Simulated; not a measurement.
# RhF6K, r2SCAN: a self-consistent calculation at fixed positions

Program: an electronic-structure code (development build), plane waves with its own PAW datasets. The cell is a known structure type with other elements put in, at an estimated volume. It was generated, and needn't be a real material.

## Input

Lengths are in Å, energies in eV and positions fractional. Keys for the starting density, mixing and convergence are left out.

```yaml
crystal:
  lattice:
    - [4.921671, 0.0, 0.0]
    - [-0.615145, 4.883075, 0.0]
    - [-0.615145, -0.697495, 4.83301]
  atoms:
    - { symbol: Rh, position: [0.0, 0.0, 0.0] }
    - { symbol: F, position: [0.717, 0.789, 0.103] }
    - { symbol: F, position: [0.103, 0.717, 0.789] }
    - { symbol: F, position: [0.789, 0.103, 0.717] }
    - { symbol: F, position: [0.283, 0.211, 0.897] }
    - { symbol: F, position: [0.897, 0.283, 0.211] }
    - { symbol: F, position: [0.211, 0.897, 0.283] }
    - { symbol: K, position: [0.5, 0.5, 0.5] }
kpoints:
  mp_grid: { grid: [4, 4, 4], shift: [0.0, 0.0, 0.0] }
magnetization:
  spin_polarized: false
scf:
  occupations: { method: fermi_dirac, width: 0.0373 }
  lower_state_search: "off"
hamiltonian:
  pseudopotentials: { kind: paw }
  xc: r2scan
total_charge: 2
basis:
  ecutwfc: 500
```

## Result

- Free energy: -12817.2308 eV per cell, -1602.1539 eV per atom (its zero depends on the PAW datasets)
- Energy extrapolated to zero smearing: -12817.1945 eV per cell
- Valence electrons: 66
- k-points at the start of the run: 14
- Spin: not polarised

Electrons near each atom are the smooth valence density's integral over a sphere (radii in Å: Rh 1.40, F 0.96, K 1.40). The spheres may overlap, only waves up to 11 Å⁻¹ are summed, and the values aren't ionic charges.

| Atom | Electrons |
|---|---|
| Rh 1 | 18.06 |
| F 2 | 6.60 |
| F 3 | 6.60 |
| F 4 | 6.60 |
| F 5 | 6.60 |
| F 6 | 6.60 |
| F 7 | 6.60 |
| K 8 | 7.75 |

Long-wave Fourier components of the smooth valence density, as its integral over the cell times exp(-iG·r), in electrons:

| h k l | d, Å | Re | Im |
|---|---|---|---|
| 1 0 0 | 4.833 | 16.9 | 0.00 |
| 0 1 0 | 4.833 | 16.9 | 0.00 |
| 0 0 1 | 4.833 | 16.9 | 0.00 |
| 1 -1 0 | 3.691 | 14.7 | 0.00 |
| 0 1 -1 | 3.691 | 14.7 | 0.00 |
| 1 0 -1 | 3.691 | 14.7 | 0.00 |
| 1 1 0 | 3.197 | 18.2 | 0.00 |
| 1 0 1 | 3.197 | 18.2 | 0.00 |
| 0 1 1 | 3.197 | 18.2 | 0.00 |
| 1 1 -1 | 2.933 | 11.5 | 0.00 |
| 1 -1 1 | 2.933 | 11.5 | 0.00 |
| 1 -1 -1 | 2.933 | 11.5 | 0.00 |
| 1 1 1 | 2.461 | -17.4 | 0.00 |
| 2 0 0 | 2.417 | -1.87 | 0.00 |

This state isn't known to be the ground state.
